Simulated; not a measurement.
# Cs2Er2Ag2S6, r2SCAN: a self-consistent calculation at fixed positions

Program: an electronic-structure code (development build), plane waves with its own PAW datasets. The cell is a known structure type with other elements put in, then strained and with its atoms displaced. It was generated, and needn't be a real material.

## Input

Lengths are in Å, energies in eV and positions fractional. Keys for the starting density, mixing and convergence are left out.

```yaml
crystal:
  lattice:
    - [4.027565, 0.004368, -0.000625]
    - [2.005699, -7.45692, -0.002302]
    - [0.001603, -0.002755, -10.305414]
  atoms:
    - { symbol: Cs, position: [0.72719, 0.529958, 0.766818] }
    - { symbol: Cs, position: [0.233683, 0.489451, 0.24697] }
    - { symbol: Er, position: [0.012304, 0.9879, 0.002335] }
    - { symbol: Er, position: [0.988087, 0.987543, 0.495451] }
    - { symbol: Ag, position: [0.429348, 0.106797, 0.748713] }
    - { symbol: Ag, position: [0.563617, 0.905201, 0.250753] }
    - { symbol: S, position: [0.029387, 0.880399, 0.752231] }
    - { symbol: S, position: [0.96482, 0.123325, 0.25478] }
    - { symbol: S, position: [0.331027, 0.260815, 0.970324] }
    - { symbol: S, position: [0.627145, 0.771234, 0.454773] }
    - { symbol: S, position: [0.645115, 0.734657, 0.037009] }
    - { symbol: S, position: [0.390796, 0.229174, 0.550998] }
kpoints:
  mp_grid: { grid: [5, 3, 2], shift: [0.5, 0.0, 0.0] }
magnetization:
  spin_polarized: false
scf:
  occupations: { method: gaussian, width: 0.1869 }
  lower_state_search: standard
hamiltonian:
  pseudopotentials: { kind: paw }
  xc: r2scan
total_charge: 1
basis:
  ecutwfc: 500
```

## Result

- Free energy: -56229.5453 eV per cell, -4685.7954 eV per atom (its zero depends on the PAW datasets)
- Energy extrapolated to zero smearing: -56229.3465 eV per cell
- Valence electrons: 135
- k-points at the start of the run: 16
- Spin: not polarised

Electrons near each atom are the smooth valence density's integral over a sphere (radii in Å: Cs 1.40, Er 1.40, Ag 1.40, S 1.32). The spheres may overlap, only waves up to 11 Å⁻¹ are summed, and the values aren't ionic charges.

| Atom | Electrons |
|---|---|
| Cs 1 | 6.69 |
| Cs 2 | 6.69 |
| Er 3 | 19.84 |
| Er 4 | 19.98 |
| Ag 5 | 18.16 |
| Ag 6 | 18.16 |
| S 7 | 5.26 |
| S 8 | 5.26 |
| S 9 | 5.18 |
| S 10 | 5.39 |
| S 11 | 5.24 |
| S 12 | 5.34 |

Long-wave Fourier components of the smooth valence density, as its integral over the cell times exp(-iG·r), in electrons:

| h k l | d, Å | Re | Im |
|---|---|---|---|
| 0 0 1 | 10.305 | 0.97 | -1.01 |
| 0 1 0 | 7.459 | 62.1 | 2.81 |
| 0 1 1 | 6.044 | 13.5 | -1.15 |
| 0 1 -1 | 6.041 | -19.7 | 1.47 |
| 0 0 2 | 5.153 | -0.48 | 1.18 |
| 0 1 2 | 4.241 | 12.5 | 2.96 |
| 0 1 -2 | 4.239 | 15.8 | 3.19 |
| 1 0 0 | 3.890 | 3.93 | -0.45 |
| 1 1 0 | 3.886 | -1.83 | 2.72 |
| 0 2 0 | 3.729 | 35.4 | 3.22 |
| 1 0 1 | 3.640 | 8.57 | -4.14 |
| 1 0 -1 | 3.639 | -6.19 | -1.34 |
| 1 1 1 | 3.637 | -3.49 | -3.57 |
| 1 1 -1 | 3.636 | 3.59 | -3.45 |

This state isn't known to be the ground state.
